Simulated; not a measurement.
# V2Zr2Si2, PBE: a self-consistent calculation at fixed positions

Program: an electronic-structure code (development build), plane waves with its own PAW datasets. The cell is strained, with displaced atoms. It was generated, and needn't be a real material.

## Input

Lengths are in Å, energies in eV and positions fractional. Keys for the starting density, mixing and convergence are left out.

```yaml
crystal:
  lattice:
    - [3.653561, 0.034197, 0.054441]
    - [0.034197, 3.660415, -0.026098]
    - [0.106259, -0.050939, 7.153777]
  atoms:
    - { symbol: V, position: [0.944675, 0.033844, 0.999743] }
    - { symbol: V, position: [0.427474, 0.451032, 0.016985] }
    - { symbol: Zr, position: [0.454256, 0.945813, 0.661846] }
    - { symbol: Zr, position: [0.053865, 0.466581, 0.365521] }
    - { symbol: Si, position: [0.552804, 0.046239, 0.291263] }
    - { symbol: Si, position: [0.06075, 0.510278, 0.741297] }
kpoints:
  mp_grid: { grid: [5, 5, 3], shift: [0.0, 0.5, 0.5] }
magnetization:
  spin_polarized: false
scf:
  occupations: { method: fermi_dirac }
  lower_state_search: "off"
hamiltonian:
  pseudopotentials: { kind: paw }
  xc: pbe
basis:
  ecutwfc: 420
```

## Result

- Free energy: -15465.4871 eV per cell, -2577.5812 eV per atom (its zero depends on the PAW datasets)
- Energy extrapolated to zero smearing: -15465.4136 eV per cell
- Valence electrons: 58
- k-points at the start of the run: 38
- Spin: not polarised

Electrons near each atom are the smooth valence density's integral over a sphere (radii in Å: V 1.40, Zr 1.40, Si 1.40). The spheres may overlap, only waves up to 11 Å⁻¹ are summed, and the values aren't ionic charges.

| Atom | Electrons |
|---|---|
| V 1 | 12.46 |
| V 2 | 12.51 |
| Zr 3 | 10.40 |
| Zr 4 | 10.34 |
| Si 5 | 3.87 |
| Si 6 | 4.05 |

Long-wave Fourier components of the smooth valence density, as its integral over the cell times exp(-iG·r), in electrons:

| h k l | d, Å | Re | Im |
|---|---|---|---|
| 0 0 1 | 7.151 | 10.3 | -0.07 |
| 0 1 0 | 3.660 | -0.10 | -4.48 |
| 1 0 0 | 3.652 | 0.26 | -5.63 |
| 0 0 2 | 3.575 | 11.4 | -0.59 |
| 1 0 1 | 3.292 | 0.48 | -5.09 |
| 0 1 -1 | 3.277 | 4.75 | -13.1 |
| 0 1 1 | 3.239 | -2.71 | 3.51 |
| 1 0 -1 | 3.213 | -0.65 | 7.90 |
| 1 1 0 | 2.610 | 2.70 | 4.71 |
| 1 0 2 | 2.594 | 1.52 | 10.1 |
| 0 1 -2 | 2.576 | -3.11 | 2.60 |
| 1 -1 0 | 2.561 | 3.30 | 7.96 |
| 0 1 2 | 2.539 | 1.03 | -11.0 |
| 1 0 -2 | 2.517 | 2.28 | -9.21 |

This state isn't known to be the ground state.
